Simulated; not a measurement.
# Br2Y6Fe, a composed functional: a self-consistent calculation at fixed positions

Program: an electronic-structure code (development build), plane waves with its own PAW datasets. The cell is a slab in vacuum. It was generated, and needn't be a real material.

## Input

Lengths are in Å, energies in eV and positions fractional. Keys for the starting density, mixing and convergence are left out.

```yaml
crystal:
  lattice:
    - [8.214877, 0.0, 0.0]
    - [-4.237059, 7.139799, 0.0]
    - [0.0, 0.0, 19.02241973]
  atoms:
    - { symbol: Br, position: [0.340187, 0.657869, 0.55315885] }
    - { symbol: Br, position: [0.669152, 0.341579, 0.55094768] }
    - { symbol: "Y", position: [0.602758, 0.010509, 0.44684116] }
    - { symbol: "Y", position: [0.413388, 0.401894, 0.45142808] }
    - { symbol: "Y", position: [0.997805, 0.603233, 0.44972823] }
    - { symbol: Fe, position: [0.003283, 0.004458, 0.4480492] }
    - { symbol: "Y", position: [0.248365, 0.999631, 0.55181549] }
    - { symbol: "Y", position: [0.76321, 0.765791, 0.55100492] }
    - { symbol: "Y", position: [0.995735, 0.239493, 0.55246993] }
kpoints:
  mp_grid: { grid: [3, 3, 1], shift: [0.5, 0.5, 0.0] }
magnetization:
  spin_polarized: false
scf:
  occupations: { method: fermi_dirac }
  lower_state_search: "off"
hamiltonian:
  pseudopotentials: { kind: paw }
  xc: { exchange: { slater: 0.31, rpw86: 0.69 }, correlation: pbe }
efield:
  axis: 3
  dipole_correction: true
basis:
  ecutwfc: 420
```

## Result

- Free energy: -32978.2564 eV per cell, -3664.2507 eV per atom (its zero depends on the PAW datasets)
- Energy extrapolated to zero smearing: -32978.0175 eV per cell
- Valence electrons: 96
- k-points at the start of the run: 5
- Spin: not polarised

Electrons near each atom are the smooth valence density's integral over a sphere (radii in Å: Br 1.40, Y 1.40, Fe 1.40). The spheres may overlap, only waves up to 11 Å⁻¹ are summed, and the values aren't ionic charges.

| Atom | Electrons |
|---|---|
| Br 1 | 6.05 |
| Br 2 | 6.07 |
| Y 3 | 8.73 |
| Y 4 | 8.74 |
| Y 5 | 8.74 |
| Fe 6 | 15.31 |
| Y 7 | 8.87 |
| Y 8 | 8.89 |
| Y 9 | 8.87 |

Long-wave Fourier components of the smooth valence density, as its integral over the cell times exp(-iG·r), in electrons:

| h k l | d, Å | Re | Im |
|---|---|---|---|
| 0 0 1 | 19.022 | -89.1 | -0.52 |
| 0 0 2 | 9.511 | 70.6 | 1.27 |
| 1 -1 0 | 7.176 | 14.0 | -0.90 |
| 0 1 0 | 7.140 | 13.9 | -0.80 |
| 1 0 0 | 7.065 | 13.3 | 1.02 |
| 1 -1 1 | 6.714 | -13.7 | -0.50 |
| 1 -1 -1 | 6.714 | -12.7 | 2.31 |
| 0 1 1 | 6.684 | -13.2 | -1.15 |
| 0 1 -1 | 6.684 | -12.8 | 2.66 |
| 1 0 1 | 6.623 | -12.2 | -2.51 |
| 1 0 -1 | 6.623 | -12.8 | 0.66 |
| 0 0 3 | 6.341 | -45.7 | -2.36 |
| 1 -1 2 | 5.729 | 11.9 | 1.93 |
| 1 -1 -2 | 5.729 | 10.2 | -3.73 |

This state isn't known to be the ground state.
